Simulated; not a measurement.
# IrO6F2Sr, PBEsol: a self-consistent calculation at fixed positions

Program: an electronic-structure code (development build), plane waves with its own PAW datasets. The cell is a known structure type with other elements put in, at an estimated volume. It was generated, and needn't be a real material.

## Input

Lengths are in Å, energies in eV and positions fractional. Keys for the starting density, mixing and convergence are left out.

```yaml
crystal:
  lattice:
    - [5.242103, 0.0, 0.0]
    - [2.582925, 4.561595, 0.0]
    - [2.582925, 1.505715, 4.30592]
  atoms:
    - { symbol: Ir, position: [0.5, 0.5, 0.5] }
    - { symbol: O, position: [0.7222, 0.7222, 0.2747] }
    - { symbol: O, position: [0.2747, 0.7222, 0.7222] }
    - { symbol: O, position: [0.7222, 0.2747, 0.7222] }
    - { symbol: O, position: [0.2778, 0.2778, 0.7253] }
    - { symbol: O, position: [0.2778, 0.7253, 0.2778] }
    - { symbol: O, position: [0.7253, 0.2778, 0.2778] }
    - { symbol: F, position: [0.2505, 0.2505, 0.2505] }
    - { symbol: F, position: [0.7495, 0.7495, 0.7495] }
    - { symbol: Sr, position: [0.0, 0.0, 0.0] }
kpoints:
  mp_grid: { grid: [4, 4, 4], shift: [0.5, 0.5, 0.5] }
magnetization:
  spin_polarized: false
scf:
  occupations: { method: fermi_dirac }
  lower_state_search: "off"
hamiltonian:
  pseudopotentials: { kind: paw }
  xc: pbesol
basis:
  ecutwfc: 420
```

## Result

- Free energy: -20232.9515 eV per cell, -2023.2951 eV per atom (its zero depends on the PAW datasets)
- Energy extrapolated to zero smearing: -20232.7420 eV per cell
- Valence electrons: 77
- k-points at the start of the run: 10
- Spin: not polarised

Electrons near each atom are the smooth valence density's integral over a sphere (radii in Å: Ir 1.40, O 0.95, F 0.96, Sr 1.40). The spheres may overlap, only waves up to 11 Å⁻¹ are summed, and the values aren't ionic charges.

| Atom | Electrons |
|---|---|
| Ir 1 | 21.06 |
| O 2 | 5.89 |
| O 3 | 5.89 |
| O 4 | 5.89 |
| O 5 | 5.89 |
| O 6 | 5.89 |
| O 7 | 5.89 |
| F 8 | 6.47 |
| F 9 | 6.47 |
| Sr 10 | 9.09 |

Long-wave Fourier components of the smooth valence density, as its integral over the cell times exp(-iG·r), in electrons:

| h k l | d, Å | Re | Im |
|---|---|---|---|
| 0 1 0 | 4.306 | -10.9 | 0.00 |
| 1 0 0 | 4.306 | -10.9 | 0.00 |
| 0 0 1 | 4.306 | -10.9 | 0.00 |
| 1 1 1 | 4.265 | -11.5 | 0.00 |
| 0 1 1 | 3.720 | 15.7 | 0.00 |
| 1 1 0 | 3.720 | 15.7 | 0.00 |
| 1 0 1 | 3.720 | 15.7 | 0.00 |
| 0 1 -1 | 2.640 | 15.2 | 0.00 |
| 1 0 -1 | 2.640 | 15.2 | 0.00 |
| 1 -1 0 | 2.640 | 15.2 | 0.00 |
| 1 2 1 | 2.621 | 15.3 | 0.00 |
| 1 1 2 | 2.621 | 15.3 | 0.00 |
| 2 1 1 | 2.621 | 15.3 | 0.00 |
| 1 1 -1 | 2.251 | -2.57 | 0.00 |

This state isn't known to be the ground state.
